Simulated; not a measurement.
# O4TbBi2I, PBE: a self-consistent calculation at fixed positions

Program: an electronic-structure code (development build), plane waves with its own PAW datasets. The cell is strained, with displaced atoms. It was generated, and needn't be a real material.

## Input

Lengths are in Å, energies in eV and positions fractional. Keys for the starting density, mixing and convergence are left out.

```yaml
crystal:
  lattice:
    - [3.78502, 0.000679, 0.00099]
    - [0.000679, 3.782153, -0.002471]
    - [0.002421, -0.006043, 9.256522]
  atoms:
    - { symbol: O, position: [0.501788, 0.005302, 0.85337] }
    - { symbol: O, position: [0.004998, 0.5008, 0.85526] }
    - { symbol: O, position: [0.491731, 0.989246, 0.142252] }
    - { symbol: O, position: [0.001006, 0.498665, 0.145833] }
    - { symbol: Tb, position: [0.003526, 0.99834, 0.002195] }
    - { symbol: Bi, position: [0.495581, 0.494277, 0.737158] }
    - { symbol: Bi, position: [0.505426, 0.510753, 0.261775] }
    - { symbol: I, position: [0.996096, 0.998738, 0.500807] }
kpoints:
  mp_grid: { grid: [5, 5, 2], shift: [0.5, 0.5, 0.5] }
magnetization:
  spin_polarized: false
scf:
  occupations: { method: fermi_dirac }
  lower_state_search: "off"
hamiltonian:
  pseudopotentials: { kind: paw }
  xc: pbe
basis:
  ecutwfc: 420
```

## Result

- Free energy: -44517.9676 eV per cell, -5564.7460 eV per atom (its zero depends on the PAW datasets)
- Energy extrapolated to zero smearing: -44517.6380 eV per cell
- Valence electrons: 90
- k-points at the start of the run: 25
- Spin: not polarised

Electrons near each atom are the smooth valence density's integral over a sphere (radii in Å: O 0.95, Tb 1.40, Bi 1.40, I 1.40). The spheres may overlap, only waves up to 11 Å⁻¹ are summed, and the values aren't ionic charges.

| Atom | Electrons |
|---|---|
| O 1 | 5.74 |
| O 2 | 5.74 |
| O 3 | 5.75 |
| O 4 | 5.75 |
| Tb 5 | 17.07 |
| Bi 6 | 12.90 |
| Bi 7 | 12.89 |
| I 8 | 15.17 |

Long-wave Fourier components of the smooth valence density, as its integral over the cell times exp(-iG·r), in electrons:

| h k l | d, Å | Re | Im |
|---|---|---|---|
| 0 0 1 | 9.257 | 14.0 | -0.09 |
| 0 0 2 | 4.628 | 1.38 | -0.73 |
| 1 0 0 | 3.785 | 6.43 | -0.34 |
| 0 1 0 | 3.782 | 6.43 | 0.69 |
| 1 0 1 | 3.504 | 3.44 | -1.05 |
| 1 0 -1 | 3.503 | 2.64 | -0.58 |
| 0 1 -1 | 3.503 | 1.86 | 0.15 |
| 0 1 1 | 3.500 | 4.36 | 0.11 |
| 0 0 3 | 3.086 | -11.6 | -0.56 |
| 1 0 2 | 2.931 | 36.2 | -0.22 |
| 0 1 -2 | 2.930 | 36.3 | 0.32 |
| 1 0 -2 | 2.929 | 36.6 | 0.26 |
| 0 1 2 | 2.927 | 36.8 | -0.43 |
| 1 1 0 | 2.676 | 16.8 | -0.26 |

This state isn't known to be the ground state.
